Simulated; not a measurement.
# GeAg2S4Ba, r2SCAN0: a self-consistent calculation at fixed positions

Program: an electronic-structure code (development build), plane waves with its own PAW datasets. The cell is strained, with displaced atoms. It was generated, and needn't be a real material.

## Input

Lengths are in Å, energies in eV and positions fractional. Keys for the starting density, mixing and convergence are left out.

```yaml
crystal:
  lattice:
    - [-3.443932, 3.438115, 4.040736]
    - [3.44083, -3.444321, 4.043379]
    - [3.446248, 3.446638, -4.046021]
  atoms:
    - { symbol: Ge, position: [0.523738, 0.513461, 0.032151] }
    - { symbol: Ag, position: [0.744158, 0.237881, 0.495568] }
    - { symbol: Ag, position: [0.2489, 0.737963, 0.509288] }
    - { symbol: S, position: [0.52183, 0.526124, 0.367296] }
    - { symbol: S, position: [0.457125, 0.849107, 0.996422] }
    - { symbol: S, position: [0.17629, 0.172563, 0.635144] }
    - { symbol: S, position: [0.836833, 0.475267, 0.020394] }
    - { symbol: Ba, position: [0.006909, 0.997734, 0.997243] }
kpoints:
  mp_grid: { grid: [2, 2, 3], shift: [0, 0, 0] }
magnetization:
  spin_polarized: false
scf:
  occupations: { method: fermi_dirac, width: 0.0392 }
hamiltonian:
  pseudopotentials: { kind: paw }
  xc: r2scan0
basis:
  ecutwfc: 500
```

## Result

The hybrid ran on the mesh above. Its free energy and density were then corrected to a 4×4×4 mesh, by adding the change that an r2SCAN run showed between the two meshes.

- Free energy: -29103.1828 eV per cell, -3637.8979 eV per atom (its zero depends on the PAW datasets)
- Valence electrons: 86
- k-points at the start of the run: 8
- Spin: not polarised

Electrons near each atom are the smooth valence density's integral over a sphere (radii in Å: Ge 1.40, Ag 1.40, S 1.32, Ba 1.40). The spheres may overlap, only waves up to 11 Å⁻¹ are summed, and the values aren't ionic charges.

| Atom | Electrons |
|---|---|
| Ge 1 | 13.55 |
| Ag 2 | 17.95 |
| Ag 3 | 18.01 |
| S 4 | 5.53 |
| S 5 | 5.39 |
| S 6 | 5.37 |
| S 7 | 5.54 |
| Ba 8 | 7.29 |

Long-wave Fourier components of the smooth valence density, as the integral over the cell of the density times exp(-iG·r), in electrons:

| h k l | d, Å | Re | Im |
|---|---|---|---|
| 0 1 -1 | 5.245 | -7.58 | -1.68 |
| 1 0 -1 | 5.245 | -10.8 | -0.59 |
| 0 1 0 | 5.241 | -9.61 | 0.78 |
| 1 0 0 | 5.237 | -10.3 | 0.64 |
| 0 0 1 | 4.871 | -11.5 | -2.16 |
| 1 -1 0 | 4.867 | -11.6 | 0.03 |
| 1 1 -1 | 4.042 | -18.5 | -3.99 |
| 1 -1 -1 | 3.443 | 33.3 | -0.71 |
| 1 -1 1 | 3.442 | 32.5 | -4.96 |
| 1 1 -2 | 3.113 | 38.8 | -4.60 |
| 0 2 -1 | 3.111 | 38.9 | 13.9 |
| 2 0 -1 | 3.109 | 38.2 | 9.19 |
| 1 1 0 | 3.108 | 37.9 | -8.21 |
| 1 0 -2 | 2.880 | -3.19 | 3.17 |

This state isn't known to be the ground state.
